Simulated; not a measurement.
# Cl4Co2, r2SCAN: a self-consistent calculation at fixed positions

Program: an electronic-structure code (development build), plane waves with its own PAW datasets. The cell is a crystal's, with a point defect. It was generated, and needn't be a real material.

## Input

Lengths are in Å, energies in eV and positions fractional. Keys for the starting density, mixing and convergence are left out.

```yaml
crystal:
  lattice:
    - [5.430284, 3.012459, -0.138179]
    - [-1.724204, 2.863691, -0.016988]
    - [-1.866489, 0.840255, 5.822117]
  atoms:
    - { symbol: Cl, position: [0.980451, 0.932701, 0.007818] }
    - { symbol: Co, position: [0.49173, 0.483544, 0.011632] }
    - { symbol: Cl, position: [0.120739, 0.579894, 0.721799] }
    - { symbol: Cl, position: [0.643855, 0.071159, 0.798211] }
    - { symbol: Co, position: [0.399474, 0.841298, 0.26014] }
    - { symbol: Cl, position: [0.904846, 0.439447, 0.280923] }
kpoints:
  mp_grid: { grid: [3, 6, 3], shift: [0.5, 0.0, 0.5] }
magnetization:
  spin_polarized: false
scf:
  occupations: { method: fermi_dirac, width: 0.0838 }
  lower_state_search: "off"
hamiltonian:
  pseudopotentials: { kind: paw }
  xc: r2scan
basis:
  ecutwfc: 500
```

## Result

- Free energy: -14591.4416 eV per cell, -2431.9069 eV per atom (its zero depends on the PAW datasets)
- Energy extrapolated to zero smearing: -14591.3818 eV per cell
- Valence electrons: 62
- k-points at the start of the run: 28
- Spin: not polarised

Electrons near each atom are the smooth valence density's integral over a sphere (radii in Å: Cl 1.28, Co 1.39). The spheres may overlap, only waves up to 11 Å⁻¹ are summed, and the values aren't ionic charges.

| Atom | Electrons |
|---|---|
| Cl 1 | 6.29 |
| Co 2 | 16.34 |
| Cl 3 | 6.14 |
| Cl 4 | 6.32 |
| Co 5 | 16.07 |
| Cl 6 | 6.17 |

Long-wave Fourier components of the smooth valence density, as its integral over the cell times exp(-iG·r), in electrons:

| h k l | d, Å | Re | Im |
|---|---|---|---|
| 1 0 0 | 6.058 | -16.8 | -5.53 |
| 0 0 1 | 5.803 | 19.8 | -11.2 |
| 1 0 -1 | 4.738 | -5.24 | -7.57 |
| 1 0 1 | 3.797 | -17.0 | 10.3 |
| 0 1 0 | 3.220 | -5.85 | 9.80 |
| 0 1 1 | 3.201 | 1.59 | -3.88 |
| 2 0 0 | 3.029 | 20.4 | 10.5 |
| 2 0 -1 | 2.963 | -6.80 | 7.16 |
| 1 -1 -1 | 2.949 | 15.1 | -8.96 |
| 0 0 2 | 2.901 | -5.82 | 1.00 |
| 1 1 0 | 2.873 | 12.0 | -5.06 |
| 1 0 -2 | 2.872 | 0.16 | 5.79 |
| 1 -1 0 | 2.814 | -5.23 | 4.23 |
| 1 1 1 | 2.725 | -5.20 | 3.19 |

This state isn't known to be the ground state.
